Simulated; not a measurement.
# KFe, PBEsol with spin-orbit coupling: a self-consistent calculation at fixed positions

Program: an electronic-structure code (development build), plane waves with its own PAW datasets. The cell is a known structure type with other elements put in, at an estimated volume. It was generated, and needn't be a real material.

## Input

Lengths are in Å, energies in eV and positions fractional. Keys for the starting density, mixing and convergence are left out.

```yaml
crystal:
  lattice:
    - [0.0, 2.91400576, 2.91400576]
    - [2.91400576, 0.0, 2.91400576]
    - [2.91400576, 2.91400576, 0.0]
  atoms:
    - { symbol: K, position: [0.0, 0.0, 0.0] }
    - { symbol: Fe, position: [0.5, 0.5, 0.5], spin: 4, spin_axis: [0.0, 0.70711, 0.70711] }
kpoints:
  mp_grid: { grid: [5, 5, 5], shift: [0.0, 0.0, 0.0] }
magnetization:
  noncollinear: true
  spin_orbit: true
scf:
  occupations: { method: fermi_dirac }
hamiltonian:
  pseudopotentials: { kind: paw_fr }
  xc: pbesol
basis:
  ecutwfc: 420
```

## Result

- Free energy: -5960.8455 eV per cell, -2980.4228 eV per atom (its zero depends on the PAW datasets)
- Energy extrapolated to zero smearing: -5960.7818 eV per cell
- Valence electrons: 25
- k-points at the start of the run: 27
- Spin: spinor wavefunctions
- Total spin moment of the cell: about (0.0, 2.1, 2.1) μB

Electrons near each atom are the smooth valence density's integral over a sphere (radii in Å: K 1.40, Fe 1.40). The spheres may overlap, only waves up to 11 Å⁻¹ are summed, and the values aren't ionic charges. The spin moments are the program's own, under a smooth weight round each atom that overlaps its neighbours', so an atom can show some of a neighbour's spin and they needn't add up to the total.

| Atom | Electrons | Spin moment (x, y, z), μB |
|---|---|---|
| K 1 | 8.03 | 0.00, 0.00, 0.00 |
| Fe 2 | 15.07 | 0.00, 2.01, 2.01 |

Long-wave Fourier components of the smooth valence density, as its integral over the cell times exp(-iG·r), in electrons:

| h k l | d, Å | Re | Im |
|---|---|---|---|
| 0 0 1 | 3.365 | -6.57 | 0.00 |
| 0 1 0 | 3.365 | -6.57 | 0.00 |
| 1 0 0 | 3.365 | -6.57 | 0.00 |
| 1 1 1 | 3.365 | -6.57 | 0.00 |
| 0 1 1 | 2.914 | 16.0 | 0.00 |
| 1 0 1 | 2.914 | 16.0 | 0.00 |
| 1 1 0 | 2.914 | 16.0 | 0.00 |
| 0 1 -1 | 2.061 | 11.8 | 0.00 |
| 1 0 -1 | 2.061 | 11.8 | 0.00 |
| 1 1 2 | 2.061 | 11.8 | 0.00 |
| 1 2 1 | 2.061 | 11.8 | 0.00 |
| 1 -1 0 | 2.061 | 11.8 | 0.00 |
| 2 1 1 | 2.061 | 11.8 | 0.00 |
| 0 1 2 | 1.757 | -5.18 | 0.00 |

This state isn't known to be the ground state.
